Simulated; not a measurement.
# CdTe, r2SCAN: a self-consistent calculation at fixed positions

Program: an electronic-structure code (development build), plane waves with its own PAW datasets. The cell is a known structure type with other elements put in, then strained and with its atoms displaced. It was generated, and needn't be a real material.

## Input

Lengths are in Å, energies in eV and positions fractional. Keys for the starting density, mixing and convergence are left out.

```yaml
crystal:
  lattice:
    - [-0.030972, 3.260564, 3.180272]
    - [3.092898, 0.029394, 3.119905]
    - [3.084905, 3.192205, 0.037387]
  atoms:
    - { symbol: Cd, position: [0.026287, 0.01614, 0.056678] }
    - { symbol: Te, position: [0.335055, 0.277531, 0.18947] }
kpoints:
  mp_grid: { grid: [5, 5, 5], shift: [0.0, 0.5, 0.0] }
magnetization:
  spin_polarized: false
scf:
  occupations: { method: fermi_dirac }
  lower_state_search: "off"
hamiltonian:
  pseudopotentials: { kind: paw }
  xc: r2scan
basis:
  ecutwfc: 500
```

## Result

- Free energy: -15263.7093 eV per cell, -7631.8546 eV per atom (its zero depends on the PAW datasets)
- Energy extrapolated to zero smearing: -15263.7093 eV per cell
- Valence electrons: 36
- k-points at the start of the run: 63
- Spin: not polarised

Electrons near each atom are the smooth valence density's integral over a sphere (radii in Å: Cd 1.40, Te 1.40). The spheres may overlap, only waves up to 11 Å⁻¹ are summed, and the values aren't ionic charges.

| Atom | Electrons |
|---|---|
| Cd 1 | 18.86 |
| Te 2 | 14.30 |

Long-wave Fourier components of the smooth valence density, as its integral over the cell times exp(-iG·r), in electrons:

| h k l | d, Å | Re | Im |
|---|---|---|---|
| 1 0 0 | 3.696 | 9.28 | -12.0 |
| 1 1 1 | 3.648 | 15.7 | 1.64 |
| 0 1 0 | 3.604 | 13.0 | -12.2 |
| 0 0 1 | 3.592 | 18.0 | -15.2 |
| 1 0 1 | 3.210 | 2.32 | -5.46 |
| 1 1 0 | 3.130 | 5.92 | 2.70 |
| 0 1 1 | 3.104 | 2.86 | -8.07 |
| 2 1 1 | 2.276 | 12.1 | -12.9 |
| 1 -1 0 | 2.245 | 17.0 | -3.10 |
| 1 1 2 | 2.218 | 12.6 | -8.34 |
| 1 0 -1 | 2.212 | 14.4 | -3.35 |
| 0 1 -1 | 2.208 | 15.8 | -0.90 |
| 1 2 1 | 2.196 | 13.6 | -10.1 |
| 2 0 1 | 1.950 | 10.5 | -1.23 |

This state isn't known to be the ground state.
